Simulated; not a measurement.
# Ba2MgMoO6, PBE: a self-consistent calculation at fixed positions

Program: an electronic-structure code (development build), plane waves with its own PAW datasets. The cell is a known structure type with other elements put in, at an estimated volume. It was generated, and needn't be a real material.

## Input

Lengths are in Å, energies in eV and positions fractional. Keys for the starting density, mixing and convergence are left out.

```yaml
crystal:
  lattice:
    - [0.0, 4.080022, 4.080022]
    - [4.080022, 0.0, 4.080022]
    - [4.080022, 4.080022, 0.0]
  atoms:
    - { symbol: Ba, position: [0.25, 0.25, 0.25] }
    - { symbol: Ba, position: [0.75, 0.75, 0.75] }
    - { symbol: Mg, position: [0.0, 0.0, 0.0] }
    - { symbol: Mo, position: [0.5, 0.5, 0.5] }
    - { symbol: O, position: [0.73797, 0.26203, 0.26203] }
    - { symbol: O, position: [0.26203, 0.73797, 0.26203] }
    - { symbol: O, position: [0.26203, 0.73797, 0.73797] }
    - { symbol: O, position: [0.73797, 0.26203, 0.73797] }
    - { symbol: O, position: [0.26203, 0.26203, 0.73797] }
    - { symbol: O, position: [0.73797, 0.73797, 0.26203] }
kpoints:
  mp_grid: { grid: [4, 4, 4], shift: [0.0, 0.0, 0.0] }
magnetization:
  spin_polarized: false
scf:
  occupations: { method: fermi_dirac }
  lower_state_search: "off"
hamiltonian:
  pseudopotentials: { kind: paw }
  xc: pbe
basis:
  ecutwfc: 420
```

## Result

- Free energy: -22195.0293 eV per cell, -2219.5029 eV per atom (its zero depends on the PAW datasets)
- Energy extrapolated to zero smearing: -22195.0292 eV per cell
- Valence electrons: 80
- k-points at the start of the run: 8
- Spin: not polarised

Electrons near each atom are the smooth valence density's integral over a sphere (radii in Å: Ba 1.40, Mg 1.40, Mo 1.40, O 0.95). The spheres may overlap, only waves up to 11 Å⁻¹ are summed, and the values aren't ionic charges.

| Atom | Electrons |
|---|---|
| Ba 1 | 7.40 |
| Ba 2 | 7.40 |
| Mg 3 | 9.42 |
| Mo 4 | 13.58 |
| O 5 | 5.71 |
| O 6 | 5.71 |
| O 7 | 5.71 |
| O 8 | 5.71 |
| O 9 | 5.71 |
| O 10 | 5.71 |

Long-wave Fourier components of the smooth valence density, as its integral over the cell times exp(-iG·r), in electrons:

| h k l | d, Å | Re | Im |
|---|---|---|---|
| 0 0 1 | 4.711 | -4.55 | 0.00 |
| 0 1 0 | 4.711 | -4.55 | 0.00 |
| 1 0 0 | 4.711 | -4.55 | 0.00 |
| 1 1 1 | 4.711 | -4.55 | 0.00 |
| 0 1 1 | 4.080 | 17.4 | 0.00 |
| 1 0 1 | 4.080 | 17.4 | 0.00 |
| 1 1 0 | 4.080 | 17.4 | 0.00 |
| 0 1 -1 | 2.885 | 11.9 | 0.00 |
| 1 0 -1 | 2.885 | 11.9 | 0.00 |
| 1 1 2 | 2.885 | 11.9 | 0.00 |
| 1 -1 0 | 2.885 | 11.9 | 0.00 |
| 1 2 1 | 2.885 | 11.9 | 0.00 |
| 2 1 1 | 2.885 | 11.9 | 0.00 |
| 0 1 2 | 2.460 | 1.12 | 0.00 |

This state isn't known to be the ground state.
